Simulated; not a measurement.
# AlAsTe4, PBE: a self-consistent calculation at fixed positions

Program: an electronic-structure code (development build), plane waves with its own PAW datasets. The cell is a known structure type with other elements put in, at an estimated volume. It was generated, and needn't be a real material.

## Input

Lengths are in Å, energies in eV and positions fractional. Keys for the starting density, mixing and convergence are left out.

```yaml
crystal:
  lattice:
    - [-3.338326, 3.338326, 4.523772]
    - [3.338326, -3.338326, 4.523772]
    - [3.338326, 3.338326, -4.523772]
  atoms:
    - { symbol: Al, position: [0.0, 0.0, 0.0] }
    - { symbol: As, position: [0.25, 0.75, 0.5] }
    - { symbol: Te, position: [0.389, 0.35, 0.503] }
    - { symbol: Te, position: [0.65, 0.153, 0.039] }
    - { symbol: Te, position: [0.847, 0.886, 0.497] }
    - { symbol: Te, position: [0.114, 0.611, 0.961] }
kpoints:
  mp_grid: { grid: [4, 4, 4], shift: [0.5, 0.5, 0.5] }
magnetization:
  spin_polarized: false
scf:
  occupations: { method: fermi_dirac }
  lower_state_search: "off"
hamiltonian:
  pseudopotentials: { kind: paw }
  xc: pbe
basis:
  ecutwfc: 420
```

## Result

- Free energy: -33313.2752 eV per cell, -5552.2125 eV per atom (its zero depends on the PAW datasets)
- Energy extrapolated to zero smearing: -33313.1981 eV per cell
- Valence electrons: 82
- k-points at the start of the run: 12
- Spin: not polarised

Electrons near each atom are the smooth valence density's integral over a sphere (radii in Å: Al 1.40, As 1.40, Te 1.40). The spheres may overlap, only waves up to 11 Å⁻¹ are summed, and the values aren't ionic charges.

| Atom | Electrons |
|---|---|
| Al 1 | 2.15 |
| As 2 | 13.74 |
| Te 3 | 14.01 |
| Te 4 | 14.01 |
| Te 5 | 14.01 |
| Te 6 | 14.01 |

Long-wave Fourier components of the smooth valence density, as its integral over the cell times exp(-iG·r), in electrons:

| h k l | d, Å | Re | Im |
|---|---|---|---|
| 0 1 0 | 5.372 | 1.35 | 8.50 |
| 0 1 -1 | 5.372 | 1.35 | -8.50 |
| 1 0 0 | 5.372 | 1.35 | -8.50 |
| 1 0 -1 | 5.372 | 1.35 | 8.50 |
| 0 0 1 | 4.721 | -11.5 | 0.00 |
| 1 -1 0 | 4.721 | -11.5 | 0.00 |
| 1 1 -1 | 4.524 | -6.48 | 0.00 |
| 1 -1 1 | 3.338 | -28.4 | 0.00 |
| 1 -1 -1 | 3.338 | -28.4 | 0.00 |
| 0 2 -1 | 3.266 | 11.2 | -39.4 |
| 1 1 0 | 3.266 | 11.2 | 39.4 |
| 1 1 -2 | 3.266 | 11.2 | 39.4 |
| 2 0 -1 | 3.266 | 11.2 | -39.4 |
| 0 1 1 | 2.836 | -5.63 | -12.8 |

This state isn't known to be the ground state.
